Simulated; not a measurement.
# Ir4Pr2, HSE06: a self-consistent calculation at fixed positions

Program: an electronic-structure code (development build), plane waves with its own PAW datasets. The cell is a known structure type with other elements put in, at an estimated volume. It was generated, and needn't be a real material.

## Input

Lengths are in Å, energies in eV and positions fractional. Keys for the starting density, mixing and convergence are left out.

```yaml
crystal:
  lattice:
    - [0.0, 3.853718, 3.853718]
    - [3.853718, 0.0, 3.853718]
    - [3.853718, 3.853718, 0.0]
  atoms:
    - { symbol: Ir, position: [0.625, 0.625, 0.625], spin: 1.0 }
    - { symbol: Ir, position: [0.125, 0.625, 0.625], spin: 1.0 }
    - { symbol: Ir, position: [0.625, 0.625, 0.125], spin: 1.0 }
    - { symbol: Ir, position: [0.625, 0.125, 0.625], spin: 1.0 }
    - { symbol: Pr, position: [0.0, 0.0, 0.0], spin: 2.0 }
    - { symbol: Pr, position: [0.25, 0.25, 0.25], spin: 2.0 }
kpoints:
  mp_grid: { grid: [4, 4, 4], shift: [0, 0, 0] }
magnetization:
  spin_polarized: true
scf:
  occupations: { method: gaussian, width: 0.0507 }
hamiltonian:
  pseudopotentials: { kind: paw }
  xc: hse06
basis:
  ecutwfc: 420
```

## Result

- Free energy: -61627.7981 eV per cell, -10271.2997 eV per atom (its zero depends on the PAW datasets)
- Energy extrapolated to zero smearing: -61627.7974 eV per cell
- Valence electrons: 94
- k-points at the start of the run: 8
- Spin: collinear
- Total spin moment of the cell: about 3.6 μB

Electrons near each atom are the smooth valence density's integral over a sphere (radii in Å: Ir 1.40, Pr 1.40). The spheres may overlap, only waves up to 11 Å⁻¹ are summed, and the values aren't ionic charges. The spin moments are the program's own, from other spheres that don't overlap.

| Atom | Electrons | Spin moment, μB |
|---|---|---|
| Ir 1 | 16.07 | -0.15 |
| Ir 2 | 16.07 | -0.17 |
| Ir 3 | 16.07 | -0.15 |
| Ir 4 | 16.07 | -0.17 |
| Pr 5 | 10.45 | 2.04 |
| Pr 6 | 10.45 | 2.04 |

Long-wave Fourier components of the smooth valence density, as its integral over the cell times exp(-iG·r), in electrons:

| h k l | d, Å | Re | Im |
|---|---|---|---|
| 0 0 1 | 4.450 | -10.2 | 10.2 |
| 0 1 0 | 4.450 | -10.2 | 10.2 |
| 1 0 0 | 4.450 | -10.2 | 10.2 |
| 1 1 1 | 4.450 | -10.2 | -10.2 |
| 0 1 -1 | 2.725 | 9.40 | -0.01 |
| 1 0 -1 | 2.725 | 9.40 | 0.01 |
| 1 1 2 | 2.725 | 9.39 | 0.00 |
| 1 2 1 | 2.725 | 9.40 | -0.01 |
| 1 -1 0 | 2.725 | 9.42 | 0.01 |
| 2 1 1 | 2.725 | 9.40 | 0.01 |
| 0 1 2 | 2.324 | 13.9 | 13.9 |
| 0 2 1 | 2.324 | 13.9 | 13.9 |
| 1 0 2 | 2.324 | 13.9 | 13.9 |
| 1 1 -1 | 2.324 | 13.9 | -13.9 |

This state isn't known to be the ground state. A hybrid can settle in a wrong state on a partly filled d or f shell, so these values are doubtful.
